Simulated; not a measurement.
# PdIO2, PBEsol with spin-orbit coupling: a self-consistent calculation at fixed positions

Program: an electronic-structure code (development build), plane waves with its own PAW datasets. The cell is a known structure type with other elements put in, at an estimated volume. It was generated, and needn't be a real material.

## Input

Lengths are in Å, energies in eV and positions fractional. Keys for the starting density, mixing and convergence are left out.

```yaml
crystal:
  lattice:
    - [1.726807, 2.990915, 0.0]
    - [-1.726807, 2.990915, 0.0]
    - [0.0, -1.993943, 7.234988]
  atoms:
    - { symbol: Pd, position: [0.0, 0.0, 0.0], spin: 1, spin_axis: [0.0, -0.26569, 0.96406] }
    - { symbol: I, position: [0.5, 0.5, 0.5] }
    - { symbol: O, position: [0.11215, 0.11215, 0.33645] }
    - { symbol: O, position: [0.88785, 0.88785, 0.66355] }
kpoints:
  mp_grid: { grid: [6, 6, 3], shift: [0.5, 0.5, 0.5] }
magnetization:
  noncollinear: true
  spin_orbit: true
scf:
  occupations: { method: fermi_dirac, width: 0.0273 }
hamiltonian:
  pseudopotentials: { kind: paw_fr }
  xc: pbesol
basis:
  ecutwfc: 420
```

## Result

- Free energy: -15458.2133 eV per cell, -3864.5533 eV per atom (its zero depends on the PAW datasets)
- Energy extrapolated to zero smearing: -15458.2097 eV per cell
- Valence electrons: 47
- k-points at the start of the run: 33
- Spin: spinor wavefunctions, with every site's spin moment under 0.01 μB

Electrons near each atom are the smooth valence density's integral over a sphere (radii in Å: Pd 1.40, I 1.40, O 0.95). The spheres may overlap, only waves up to 11 Å⁻¹ are summed, and the values aren't ionic charges.

| Atom | Electrons |
|---|---|
| Pd 1 | 16.79 |
| I 2 | 14.88 |
| O 3 | 5.46 |
| O 4 | 5.46 |

Long-wave Fourier components of the smooth valence density, as its integral over the cell times exp(-iG·r), in electrons:

| h k l | d, Å | Re | Im |
|---|---|---|---|
| 0 0 1 | 7.235 | -4.39 | 0.00 |
| 0 0 2 | 3.618 | 20.0 | 0.00 |
| 0 1 0 | 2.963 | 8.23 | 0.00 |
| 1 0 0 | 2.963 | 8.23 | 0.00 |
| 1 1 -1 | 2.963 | 8.24 | 0.00 |
| 0 1 -1 | 2.883 | 22.2 | 0.00 |
| 1 0 -1 | 2.883 | 22.2 | 0.00 |
| 1 1 0 | 2.883 | 22.2 | 0.00 |
| 0 1 1 | 2.619 | 11.6 | 0.00 |
| 1 0 1 | 2.619 | 11.6 | 0.00 |
| 1 1 -2 | 2.619 | 11.6 | 0.00 |
| 0 1 -2 | 2.463 | -5.53 | 0.00 |
| 1 0 -2 | 2.463 | -5.53 | 0.00 |
| 1 1 1 | 2.463 | -5.51 | 0.00 |

This state isn't known to be the ground state.
